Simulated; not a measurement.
# CeCd, r2SCAN with spin-orbit coupling: a self-consistent calculation at fixed positions

Program: an electronic-structure code (development build), plane waves with its own PAW datasets. The cell is a known structure type with other elements put in, then strained and with its atoms displaced. It was generated, and needn't be a real material.

## Input

Lengths are in Å, energies in eV and positions fractional. Keys for the starting density, mixing and convergence are left out.

```yaml
crystal:
  lattice:
    - [3.811841, 0.036203, -0.030116]
    - [0.036203, 3.805365, 0.078387]
    - [-0.030116, 0.078387, 3.780933]
  atoms:
    - { symbol: Ce, position: [0.034171, 0.978927, 0.896245], spin: 1, spin_axis: [-0.00796, 0.02073, 0.99975] }
    - { symbol: Cd, position: [0.57961, 0.526533, 0.424452] }
kpoints:
  mp_grid: { grid: [5, 5, 5], shift: [0.0, 0.0, 0.0] }
magnetization:
  noncollinear: true
  spin_orbit: true
scf:
  occupations: { method: fermi_dirac }
hamiltonian:
  pseudopotentials: { kind: paw_fr }
  xc: r2scan
basis:
  ecutwfc: 500
```

## Result

- Free energy: -14835.6182 eV per cell, -7417.8091 eV per atom (its zero depends on the PAW datasets)
- Energy extrapolated to zero smearing: -14835.5793 eV per cell
- Valence electrons: 32
- k-points at the start of the run: 125
- Spin: spinor wavefunctions
- Total spin moment of the cell: about (0.0, 0.0, 1.5) μB

Electrons near each atom are the smooth valence density's integral over a sphere (radii in Å: Ce 1.40, Cd 1.40). The spheres may overlap, only waves up to 11 Å⁻¹ are summed, and the values aren't ionic charges. The spin moments are the program's own, under a smooth weight round each atom that overlaps its neighbours', so an atom can show some of a neighbour's spin and they needn't add up to the total.

| Atom | Electrons | Spin moment (x, y, z), μB |
|---|---|---|
| Ce 1 | 9.34 | -0.01, 0.02, 1.02 |
| Cd 2 | 18.88 | 0.00, 0.00, 0.03 |

Long-wave Fourier components of the smooth valence density, as its integral over the cell times exp(-iG·r), in electrons:

| h k l | d, Å | Re | Im |
|---|---|---|---|
| 1 0 0 | 3.811 | -7.35 | 6.09 |
| 0 1 0 | 3.802 | -8.95 | 3.42 |
| 0 0 1 | 3.778 | -8.71 | -3.21 |
| 0 1 1 | 2.737 | 14.7 | 6.51 |
| 1 1 0 | 2.718 | 13.6 | -8.05 |
| 1 0 -1 | 2.705 | 9.41 | -13.2 |
| 1 -1 0 | 2.666 | 15.0 | -5.27 |
| 1 0 1 | 2.661 | 15.6 | 1.21 |
| 0 1 -1 | 2.626 | 12.8 | -9.02 |
| 1 1 1 | 2.226 | -8.14 | 3.27 |
| 1 -1 -1 | 2.221 | -5.86 | 5.49 |
| 1 1 -1 | 2.188 | -2.56 | 7.73 |
| 1 -1 1 | 2.138 | -7.79 | -0.76 |
| 2 0 0 | 1.905 | 5.82 | -7.81 |

This state isn't known to be the ground state. An open f shell has many self-consistent states, and a run often ends in a higher one.
